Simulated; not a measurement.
# Si10Mn4, r2SCAN: a self-consistent calculation at fixed positions

Program: an electronic-structure code (development build), plane waves with its own PAW datasets. The cell is a known structure type with other elements put in, at an estimated volume. It was generated, and needn't be a real material.

## Input

Lengths are in Å, energies in eV and positions fractional. Keys for the starting density, mixing and convergence are left out.

```yaml
crystal:
  lattice:
    - [8.642808, 0.0, 0.0]
    - [0.0, 8.642808, 0.0]
    - [0.0, 0.0, 2.643281]
  atoms:
    - { symbol: Si, position: [0.5, 0.0, 0.0] }
    - { symbol: Si, position: [0.0, 0.5, 0.0] }
    - { symbol: Si, position: [0.2046, 0.0635, 0.0] }
    - { symbol: Si, position: [0.9365, 0.2046, 0.0] }
    - { symbol: Si, position: [0.7954, 0.9365, 0.0] }
    - { symbol: Si, position: [0.0635, 0.7954, 0.0] }
    - { symbol: Si, position: [0.7046, 0.4365, 0.0] }
    - { symbol: Si, position: [0.4365, 0.2954, 0.0] }
    - { symbol: Si, position: [0.2954, 0.5635, 0.0] }
    - { symbol: Si, position: [0.5635, 0.7046, 0.0] }
    - { symbol: Mn, position: [0.6782, 0.1782, 0.5] }
    - { symbol: Mn, position: [0.8218, 0.6782, 0.5] }
    - { symbol: Mn, position: [0.3218, 0.8218, 0.5] }
    - { symbol: Mn, position: [0.1782, 0.3218, 0.5] }
kpoints:
  mp_grid: { grid: [2, 2, 7], shift: [0.0, 0.0, 0.0] }
magnetization:
  spin_polarized: false
scf:
  occupations: { method: gaussian, width: 0.0149 }
  lower_state_search: "off"
hamiltonian:
  pseudopotentials: { kind: paw }
  xc: r2scan
basis:
  ecutwfc: 500
```

## Result

- Free energy: -22001.7689 eV per cell, -1571.5549 eV per atom (its zero depends on the PAW datasets)
- Energy extrapolated to zero smearing: -22001.7673 eV per cell
- Valence electrons: 100
- k-points at the start of the run: 12
- Spin: not polarised

Electrons near each atom are the smooth valence density's integral over a sphere (radii in Å: Si 1.40, Mn 1.40). The spheres may overlap, only waves up to 11 Å⁻¹ are summed, and the values aren't ionic charges.

| Atom | Electrons |
|---|---|
| Si 1 | 3.60 |
| Si 2 | 3.60 |
| Si 3 | 3.42 |
| Si 4 | 3.42 |
| Si 5 | 3.42 |
| Si 6 | 3.42 |
| Si 7 | 3.42 |
| Si 8 | 3.42 |
| Si 9 | 3.42 |
| Si 10 | 3.42 |
| Mn 11 | 14.84 |
| Mn 12 | 14.84 |
| Mn 13 | 14.84 |
| Mn 14 | 14.84 |

Long-wave Fourier components of the smooth valence density, as its integral over the cell times exp(-iG·r), in electrons:

| h k l | d, Å | Re | Im |
|---|---|---|---|
| 1 1 0 | 6.111 | -10.1 | 0.00 |
| 1 -1 0 | 6.111 | -10.1 | 0.00 |
| 0 2 0 | 4.321 | -27.8 | 0.00 |
| 2 0 0 | 4.321 | -27.8 | 0.00 |
| 1 2 0 | 3.865 | 30.2 | 0.00 |
| 1 -2 0 | 3.865 | -30.2 | 0.00 |
| 2 1 0 | 3.865 | -30.2 | 0.00 |
| 2 -1 0 | 3.865 | 30.2 | 0.00 |
| 2 2 0 | 3.056 | 13.4 | 0.00 |
| 2 -2 0 | 3.056 | 13.4 | 0.00 |
| 1 3 0 | 2.733 | 13.4 | 0.00 |
| 1 -3 0 | 2.733 | 13.4 | 0.00 |
| 3 1 0 | 2.733 | 13.4 | 0.00 |
| 3 -1 0 | 2.733 | 13.4 | 0.00 |

This state isn't known to be the ground state.
